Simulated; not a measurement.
# CrAlF5, PBEsol: a self-consistent calculation at fixed positions

Program: an electronic-structure code (development build), plane waves with its own PAW datasets. The cell is a known structure type with other elements put in, at an estimated volume. It was generated, and needn't be a real material.

## Input

Lengths are in Å, energies in eV and positions fractional. Keys for the starting density, mixing and convergence are left out.

```yaml
crystal:
  lattice:
    - [0.0, 0.0, 3.525485]
    - [3.616035, -3.046365, 1.762743]
    - [3.616035, 3.046365, -1.762743]
  atoms:
    - { symbol: Cr, position: [0.0, 0.0, 0.0] }
    - { symbol: Al, position: [0.0, 0.5, 0.5] }
    - { symbol: F, position: [0.0, 0.74, 0.74] }
    - { symbol: F, position: [0.0, 0.26, 0.26] }
    - { symbol: F, position: [0.5, 0.5, 0.5] }
    - { symbol: F, position: [0.71, 0.79, 0.21] }
    - { symbol: F, position: [0.29, 0.21, 0.79] }
kpoints:
  mp_grid: { grid: [6, 4, 4], shift: [0.0, 0.5, 0.5] }
magnetization:
  spin_polarized: false
scf:
  occupations: { method: fermi_dirac, width: 0.112 }
  lower_state_search: "off"
hamiltonian:
  pseudopotentials: { kind: paw }
  xc: pbesol
basis:
  ecutwfc: 420
```

## Result

- Free energy: -7879.8846 eV per cell, -1125.6978 eV per atom (its zero depends on the PAW datasets)
- Energy extrapolated to zero smearing: -7879.6883 eV per cell
- Valence electrons: 52
- k-points at the start of the run: 32
- Spin: not polarised

Electrons near each atom are the smooth valence density's integral over a sphere (radii in Å: Cr 1.40, Al 1.40, F 0.96). The spheres may overlap, only waves up to 11 Å⁻¹ are summed, and the values aren't ionic charges.

| Atom | Electrons |
|---|---|
| Cr 1 | 13.59 |
| Al 2 | 5.64 |
| F 3 | 6.82 |
| F 4 | 6.82 |
| F 5 | 6.85 |
| F 6 | 6.77 |
| F 7 | 6.77 |

Long-wave Fourier components of the smooth valence density, as its integral over the cell times exp(-iG·r), in electrons:

| h k l | d, Å | Re | Im |
|---|---|---|---|
| 0 0 1 | 4.660 | 6.13 | 0.00 |
| 0 1 0 | 4.660 | 6.13 | 0.00 |
| 0 1 1 | 3.616 | 17.0 | 0.00 |
| 1 0 -1 | 3.169 | 2.88 | 0.00 |
| 1 1 0 | 3.169 | 2.88 | 0.00 |
| 1 0 0 | 3.051 | 12.7 | 0.00 |
| 1 1 -1 | 3.051 | 12.7 | 0.00 |
| 0 1 -1 | 3.046 | 16.7 | 0.00 |
| 1 0 -2 | 2.332 | -8.22 | 0.00 |
| 1 2 0 | 2.332 | -8.22 | 0.00 |
| 1 -1 -1 | 2.332 | -8.22 | 0.00 |
| 1 1 1 | 2.332 | -8.22 | 0.00 |
| 0 0 2 | 2.330 | -4.82 | 0.00 |
| 0 2 0 | 2.330 | -4.82 | 0.00 |

This state isn't known to be the ground state.
